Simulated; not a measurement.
# MnSe, CAM-B3LYP: a self-consistent calculation at fixed positions

Program: an electronic-structure code (development build), plane waves with its own PAW datasets. The cell matches entry 1010116 of the Crystallography Open Database, at 0.976 times its volume per atom.

## Input

Lengths are in Å, energies in eV and positions fractional. Keys for the starting density, mixing and convergence are left out.

```yaml
crystal:
  lattice:
    - [0.0, 2.69773132, 2.69773132]
    - [2.69773132, 0.0, 2.69773132]
    - [2.69773132, 2.69773132, 0.0]
  atoms:
    - { symbol: Mn, position: [0.0, 0.0, 0.0], spin: 4.5 }
    - { symbol: Se, position: [0.5, 0.5, 0.5], spin: 0.0 }
kpoints:
  mp_grid: { grid: [6, 6, 6], shift: [0, 0, 0] }
magnetization:
  spin_polarized: true
scf:
  occupations: { method: fermi_dirac, width: 0.0713 }
hamiltonian:
  pseudopotentials: { kind: paw }
  xc: cam_b3lyp
basis:
  ecutwfc: 420
```

## Result

- Free energy: -9389.3628 eV per cell, -4694.6814 eV per atom (its zero depends on the PAW datasets)
- Energy extrapolated to zero smearing: -9389.3628 eV per cell
- Valence electrons: 31
- k-points at the start of the run: 16
- Spin: collinear
- Total spin moment of the cell: about 5.0 μB

Electrons near each atom are the smooth valence density's integral over a sphere (radii in Å: Mn 1.40, Se 1.40). The spheres may overlap, only waves up to 11 Å⁻¹ are summed, and the values aren't ionic charges. The spin moments are the program's own, from other spheres that don't overlap.

| Atom | Electrons | Spin moment, μB |
|---|---|---|
| Mn 1 | 13.90 | 4.55 |
| Se 2 | 15.31 | 0.15 |

Long-wave Fourier components of the smooth valence density, as its integral over the cell times exp(-iG·r), in electrons:

| h k l | d, Å | Re | Im |
|---|---|---|---|
| 0 0 1 | 3.115 | -0.73 | 0.00 |
| 0 1 0 | 3.115 | -0.73 | 0.00 |
| 1 0 0 | 3.115 | -0.73 | 0.00 |
| 1 1 1 | 3.115 | -0.73 | 0.00 |
| 0 1 1 | 2.698 | 19.8 | 0.00 |
| 1 0 1 | 2.698 | 19.8 | 0.00 |
| 1 1 0 | 2.698 | 19.8 | 0.00 |
| 0 1 -1 | 1.908 | 14.6 | 0.00 |
| 1 0 -1 | 1.908 | 14.6 | 0.00 |
| 1 1 2 | 1.908 | 14.6 | 0.00 |
| 1 2 1 | 1.908 | 14.6 | 0.00 |
| 1 -1 0 | 1.908 | 14.6 | 0.00 |
| 2 1 1 | 1.908 | 14.6 | 0.00 |
| 1 1 -1 | 1.627 | -0.15 | 0.00 |

This state isn't known to be the ground state.
